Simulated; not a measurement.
# Ge2Mn2Ca, a composed functional: a self-consistent calculation at fixed positions

Program: an electronic-structure code (development build), plane waves with its own PAW datasets. The cell is strained, with displaced atoms. It was generated, and needn't be a real material.

## Input

Lengths are in Å, energies in eV and positions fractional. Keys for the starting density, mixing and convergence are left out.

```yaml
crystal:
  lattice:
    - [0.000355, 4.131695, 0.001291]
    - [4.132344, 0.000355, -0.000752]
    - [2.067331, 2.06434, -5.390514]
  atoms:
    - { symbol: Ge, position: [0.352211, 0.366857, 0.239244] }
    - { symbol: Ge, position: [0.604326, 0.603673, 0.769484] }
    - { symbol: Mn, position: [0.738815, 0.235254, 0.511921], spin: 4.5 }
    - { symbol: Mn, position: [0.241332, 0.74916, 0.522782], spin: -4.5 }
    - { symbol: Ca, position: [0.001372, 0.989279, 0.995535] }
kpoints:
  mp_grid: { grid: [3, 3, 2], shift: [0, 0, 0] }
magnetization:
  spin_polarized: true
scf:
  occupations: { method: methfessel_paxton, width: 0.0105 }
hamiltonian:
  pseudopotentials: { kind: paw }
  xc: { exchange: pbesol, correlation: pbesol, exx: { coeff: 0.309 } }
basis:
  ecutwfc: 420
```

## Result

The hybrid ran on the mesh above. Its density was then corrected to a 5×5×4 mesh, by adding the change that a PBEsol run showed between the two meshes.

- Free energy: -18100.8628 eV per cell, -3620.1726 eV per atom (its zero depends on the PAW datasets)
- Energy extrapolated to zero smearing: -18100.8628 eV per cell
- Valence electrons: 68
- k-points at the start of the run: 10
- Spin: collinear
- Total spin moment of the cell: about 0.1 μB

Electrons near each atom are the smooth valence density's integral over a sphere (radii in Å: Ge 1.40, Mn 1.40, Ca 1.40). The spheres may overlap, only waves up to 11 Å⁻¹ are summed, and the values aren't ionic charges. The spin moments are the program's own, from other spheres that don't overlap.

| Atom | Electrons | Spin moment, μB |
|---|---|---|
| Ge 1 | 13.21 | 0.00 |
| Ge 2 | 13.33 | 0.01 |
| Mn 3 | 14.35 | 3.97 |
| Mn 4 | 14.36 | -3.90 |
| Ca 5 | 8.50 | 0.01 |

Long-wave Fourier components of the smooth valence density, as its integral over the cell times exp(-iG·r), in electrons:

| h k l | d, Å | Re | Im |
|---|---|---|---|
| 0 0 1 | 5.391 | -15.8 | 3.01 |
| 0 1 1 | 3.859 | -11.5 | -0.33 |
| 1 0 0 | 3.859 | -8.82 | -2.20 |
| 0 1 0 | 3.858 | -8.43 | -0.98 |
| 1 0 1 | 3.857 | -9.32 | -1.78 |
| 1 1 1 | 2.922 | 3.79 | 4.26 |
| 1 -1 0 | 2.921 | 4.10 | 0.15 |
| 1 0 -1 | 2.712 | 16.3 | 1.68 |
| 0 1 2 | 2.712 | 18.2 | 0.68 |
| 0 1 -1 | 2.711 | 16.0 | 1.52 |
| 1 0 2 | 2.711 | 13.8 | 1.32 |
| 0 0 2 | 2.695 | 5.81 | -2.89 |
| 1 -1 -1 | 2.569 | 24.0 | 1.82 |
| 1 1 0 | 2.569 | 23.9 | 2.46 |

This state isn't known to be the ground state.
